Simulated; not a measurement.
# MgTl, a composed functional: a self-consistent calculation at fixed positions

Program: an electronic-structure code (development build), plane waves with its own PAW datasets. The cell is strained, with displaced atoms. It was generated, and needn't be a real material.

## Input

Lengths are in Å, energies in eV and positions fractional. Keys for the starting density, mixing and convergence are left out.

```yaml
crystal:
  lattice:
    - [3.655965, 0.003932, -0.0094]
    - [0.003932, 3.602134, -0.005922]
    - [-0.0094, -0.005922, 3.762711]
  atoms:
    - { symbol: Mg, position: [0.010255, 0.98867, 0.987951] }
    - { symbol: Tl, position: [0.49236, 0.516604, 0.488193] }
kpoints:
  mp_grid: { grid: [3, 3, 3], shift: [0, 0, 0] }
magnetization:
  spin_polarized: false
scf:
  occupations: { method: cold, width: 0.1705 }
hamiltonian:
  pseudopotentials: { kind: paw }
  xc:
    exchange: pbe
    correlation: pbe
    exx: { coeff: 0.493, omega: 0.242 }
basis:
  ecutwfc: 420
```

## Result

The hybrid ran on the mesh above. Its free energy and density were then corrected to a 5×5×5 mesh, by adding the change that a PBE run showed between the two meshes.

- Free energy: -13375.5258 eV per cell, -6687.7629 eV per atom (its zero depends on the PAW datasets)
- Valence electrons: 23
- k-points at the start of the run: 14
- Spin: not polarised

Electrons near each atom are the smooth valence density's integral over a sphere (radii in Å: Mg 1.40, Tl 1.40). The spheres may overlap, only waves up to 11 Å⁻¹ are summed, and the values aren't ionic charges.

| Atom | Electrons |
|---|---|
| Mg 1 | 8.76 |
| Tl 2 | 11.34 |

Long-wave Fourier components of the smooth valence density, as its integral over the cell times exp(-iG·r), in electrons:

| h k l | d, Å | Re | Im |
|---|---|---|---|
| 0 0 1 | 3.763 | -0.81 | -0.05 |
| 1 0 0 | 3.656 | -0.71 | -0.90 |
| 0 1 0 | 3.602 | -0.66 | 1.41 |
| 1 0 -1 | 2.629 | 12.4 | -1.08 |
| 1 0 1 | 2.615 | 12.4 | 0.79 |
| 0 1 -1 | 2.606 | 12.3 | -1.06 |
| 0 1 1 | 2.598 | 12.3 | 0.79 |
| 1 1 0 | 2.569 | 12.3 | -0.28 |
| 1 -1 0 | 2.563 | 12.1 | -0.02 |
| 1 1 -1 | 2.127 | 1.74 | 0.14 |
| 1 -1 -1 | 2.120 | 1.61 | -1.59 |
| 1 -1 1 | 2.117 | 1.82 | -1.32 |
| 1 1 1 | 2.116 | 1.71 | 0.42 |
| 0 0 2 | 1.881 | 8.85 | 1.34 |

This state isn't known to be the ground state.
